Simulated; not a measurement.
# Nd2Fe2Sn4, PBE: a self-consistent calculation at fixed positions

Program: an electronic-structure code (development build), plane waves with its own PAW datasets. The cell is a known structure type with other elements put in, then strained and with its atoms displaced. It was generated, and needn't be a real material.

## Input

Lengths are in Å, energies in eV and positions fractional. Keys for the starting density, mixing and convergence are left out.

```yaml
crystal:
  lattice:
    - [4.467055, -0.006521, 0.007895]
    - [2.247056, -9.26007, 0.011313]
    - [-0.007747, 0.003484, -4.381453]
  atoms:
    - { symbol: Nd, position: [0.111744, 0.80407, 0.76664] }
    - { symbol: Nd, position: [0.911239, 0.215529, 0.241435] }
    - { symbol: Fe, position: [0.785327, 0.501221, 0.7821] }
    - { symbol: Fe, position: [0.239328, 0.502743, 0.235371] }
    - { symbol: Sn, position: [0.448138, 0.088948, 0.750147] }
    - { symbol: Sn, position: [0.522517, 0.922594, 0.258414] }
    - { symbol: Sn, position: [0.310392, 0.35357, 0.7398] }
    - { symbol: Sn, position: [0.668173, 0.642998, 0.226557] }
kpoints:
  mp_grid: { grid: [4, 2, 4], shift: [0.0, 0.0, 0.5] }
magnetization:
  spin_polarized: false
scf:
  occupations: { method: fermi_dirac }
  lower_state_search: "off"
hamiltonian:
  pseudopotentials: { kind: paw }
  xc: pbe
basis:
  ecutwfc: 420
```

## Result

- Free energy: -47716.3082 eV per cell, -5964.5385 eV per atom (its zero depends on the PAW datasets)
- Energy extrapolated to zero smearing: -47715.6005 eV per cell
- Valence electrons: 116
- k-points at the start of the run: 16
- Spin: not polarised

Electrons near each atom are the smooth valence density's integral over a sphere (radii in Å: Nd 1.40, Fe 1.40, Sn 1.40). The spheres may overlap, only waves up to 11 Å⁻¹ are summed, and the values aren't ionic charges.

| Atom | Electrons |
|---|---|
| Nd 1 | 11.50 |
| Nd 2 | 11.51 |
| Fe 3 | 15.67 |
| Fe 4 | 15.59 |
| Sn 5 | 12.63 |
| Sn 6 | 12.56 |
| Sn 7 | 12.65 |
| Sn 8 | 12.60 |

Long-wave Fourier components of the smooth valence density, as its integral over the cell times exp(-iG·r), in electrons:

| h k l | d, Å | Re | Im |
|---|---|---|---|
| 0 1 0 | 9.257 | -17.3 | -1.04 |
| 0 2 0 | 4.628 | 16.6 | 0.46 |
| 0 0 1 | 4.381 | 5.81 | -0.15 |
| 1 1 0 | 4.345 | -18.5 | -3.52 |
| 1 0 0 | 4.340 | -10.4 | -3.91 |
| 0 1 -1 | 3.963 | -13.6 | 0.86 |
| 0 1 1 | 3.958 | 4.71 | 2.84 |
| 1 2 0 | 3.623 | 2.98 | 2.22 |
| 1 -1 0 | 3.614 | -4.44 | -0.41 |
| 0 2 -1 | 3.184 | 11.4 | -1.21 |
| 0 2 1 | 3.179 | -6.98 | -2.61 |
| 1 1 -1 | 3.091 | 5.56 | -0.16 |
| 1 0 -1 | 3.088 | -2.49 | 0.00 |
| 0 3 0 | 3.086 | -17.6 | 3.21 |

This state isn't known to be the ground state.
